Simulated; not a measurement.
# Ba2Br2F2, PBE: a self-consistent calculation at fixed positions

Program: an electronic-structure code (development build), plane waves with its own PAW datasets. The cell matches entry 9011174 of the Crystallography Open Database, at 1.022 times its volume per atom.

## Input

Lengths are in Å, energies in eV and positions fractional. Keys for the starting density, mixing and convergence are left out.

```yaml
crystal:
  lattice:
    - [4.54162, 0.0, 0.0]
    - [0.0, 4.54162, 0.0]
    - [0.0, 0.0, 7.496494]
  atoms:
    - { symbol: Ba, position: [0.25, 0.25, 0.1911] }
    - { symbol: Ba, position: [0.75, 0.75, 0.8089] }
    - { symbol: Br, position: [0.25, 0.25, 0.6497] }
    - { symbol: Br, position: [0.75, 0.75, 0.3503] }
    - { symbol: F, position: [0.75, 0.25, 0.0] }
    - { symbol: F, position: [0.25, 0.75, 0.0] }
kpoints:
  mp_grid: { grid: [4, 4, 3], shift: [0.5, 0.5, 0.0] }
magnetization:
  spin_polarized: false
scf:
  occupations: { method: fermi_dirac }
  lower_state_search: "off"
hamiltonian:
  pseudopotentials: { kind: paw }
  xc: pbe
basis:
  ecutwfc: 420
```

## Result

- Free energy: -19095.3504 eV per cell, -3182.5584 eV per atom (its zero depends on the PAW datasets)
- Energy extrapolated to zero smearing: -19095.3504 eV per cell
- Valence electrons: 48
- k-points at the start of the run: 6
- Spin: not polarised

Electrons near each atom are the smooth valence density's integral over a sphere (radii in Å: Ba 1.40, Br 1.40, F 0.96). The spheres may overlap, only waves up to 11 Å⁻¹ are summed, and the values aren't ionic charges.

| Atom | Electrons |
|---|---|
| Ba 1 | 7.33 |
| Ba 2 | 7.33 |
| Br 3 | 6.12 |
| Br 4 | 6.12 |
| F 5 | 6.70 |
| F 6 | 6.70 |

Long-wave Fourier components of the smooth valence density, as its integral over the cell times exp(-iG·r), in electrons:

| h k l | d, Å | Re | Im |
|---|---|---|---|
| 0 0 1 | 7.497 | 12.2 | 0.00 |
| 0 1 1 | 3.884 | -2.52 | 0.00 |
| 0 1 -1 | 3.884 | 2.52 | 0.00 |
| 1 0 1 | 3.884 | -2.52 | 0.00 |
| 1 0 -1 | 3.884 | 2.52 | 0.00 |
| 0 0 2 | 3.748 | 2.62 | 0.00 |
| 1 1 0 | 3.211 | -2.80 | 0.00 |
| 1 -1 0 | 3.211 | 2.80 | 0.00 |
| 1 1 1 | 2.952 | 11.9 | 0.00 |
| 1 1 -1 | 2.952 | 11.9 | 0.00 |
| 1 -1 1 | 2.952 | -11.9 | 0.00 |
| 1 -1 -1 | 2.952 | -11.9 | 0.00 |
| 0 1 2 | 2.891 | -9.45 | 0.00 |
| 0 1 -2 | 2.891 | 9.45 | 0.00 |

This state isn't known to be the ground state.
